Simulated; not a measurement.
# Li2Fe2S6, PBEsol +U: a self-consistent calculation at fixed positions

Program: an electronic-structure code (development build), plane waves with its own PAW datasets. The cell is a known structure type with other elements put in, at an estimated volume. It was generated, and needn't be a real material.

## Input

Lengths are in Å, energies in eV and positions fractional. Keys for the starting density, mixing and convergence are left out.

```yaml
crystal:
  lattice:
    - [3.0722919, 5.32135814, 0.0]
    - [-3.0722919, 5.32135814, 0.0]
    - [0.0, -3.54757243, 5.51298552]
  atoms:
    - { symbol: Li, position: [0.3021, 0.3021, 0.9063], spin: 0.0 }
    - { symbol: Li, position: [0.8021, 0.8021, 0.4063], spin: 0.0 }
    - { symbol: Fe, position: [0.0192, 0.0192, 0.0576], spin: 4.0 }
    - { symbol: Fe, position: [0.5192, 0.5192, 0.5576], spin: 4.0 }
    - { symbol: S, position: [0.1311, 0.3783, 0.2499], spin: 0.0 }
    - { symbol: S, position: [0.7405, 0.1311, 0.2499], spin: 0.0 }
    - { symbol: S, position: [0.3783, 0.7405, 0.2499], spin: 0.0 }
    - { symbol: S, position: [0.2405, 0.8783, 0.7499], spin: 0.0 }
    - { symbol: S, position: [0.8783, 0.6311, 0.7499], spin: 0.0 }
    - { symbol: S, position: [0.6311, 0.2405, 0.7499], spin: 0.0 }
kpoints:
  mp_grid: { grid: [4, 4, 3], shift: [0.5, 0.5, 0.5] }
magnetization:
  spin_polarized: true
scf:
  occupations: { method: gaussian, width: 0.1405 }
  lower_state_search: "off"
hamiltonian:
  pseudopotentials: { kind: paw }
  xc: pbesol
  hubbard:
    projectors: all-electron-ortho-atomic
    sites: [{ species: Fe, l: d, u_eff: 3.61 }]
basis:
  ecutwfc: 420
```

## Result

- Free energy: -14611.2346 eV per cell, -1461.1235 eV per atom (its zero depends on the PAW datasets)
- Energy extrapolated to zero smearing: -14611.2099 eV per cell
- Valence electrons: 74
- k-points at the start of the run: 16
- Spin: collinear
- Total spin moment of the cell: about 6.1 μB

Electrons near each atom are the smooth valence density's integral over a sphere (radii in Å: Li 1.40, Fe 1.40, S 1.32). The spheres may overlap, only waves up to 11 Å⁻¹ are summed, and the values aren't ionic charges. The spin moments are the program's own, from other spheres that don't overlap.

| Atom | Electrons | Spin moment, μB |
|---|---|---|
| Li 1 | 2.83 | 0.01 |
| Li 2 | 2.83 | 0.01 |
| Fe 3 | 15.64 | 3.18 |
| Fe 4 | 15.64 | 3.18 |
| S 5 | 5.20 | -0.10 |
| S 6 | 5.20 | -0.09 |
| S 7 | 5.20 | -0.09 |
| S 8 | 5.20 | -0.09 |
| S 9 | 5.20 | -0.10 |
| S 10 | 5.20 | -0.09 |

Long-wave Fourier components of the smooth valence density, as its integral over the cell times exp(-iG·r), in electrons:

| h k l | d, Å | Re | Im |
|---|---|---|---|
| 0 1 -1 | 4.475 | 25.7 | 2.85 |
| 1 0 -1 | 4.475 | 25.7 | 2.85 |
| 1 1 0 | 4.475 | 25.8 | -2.85 |
| 1 0 1 | 3.265 | 19.2 | -14.1 |
| 0 1 1 | 3.265 | 19.2 | -14.1 |
| 1 1 -2 | 3.265 | 19.2 | 14.1 |
| 1 -1 0 | 3.072 | 18.9 | 0.00 |
| 2 1 -1 | 3.072 | 18.9 | 0.00 |
| 1 2 -1 | 3.072 | 18.9 | 0.00 |
| 0 0 2 | 2.756 | 4.29 | -11.1 |
| 1 2 0 | 2.684 | 9.87 | 0.02 |
| 1 -1 1 | 2.684 | 9.87 | 0.02 |
| 1 -1 -1 | 2.684 | -9.87 | 0.02 |
| 2 1 0 | 2.684 | -9.87 | -0.02 |

This state isn't known to be the ground state.
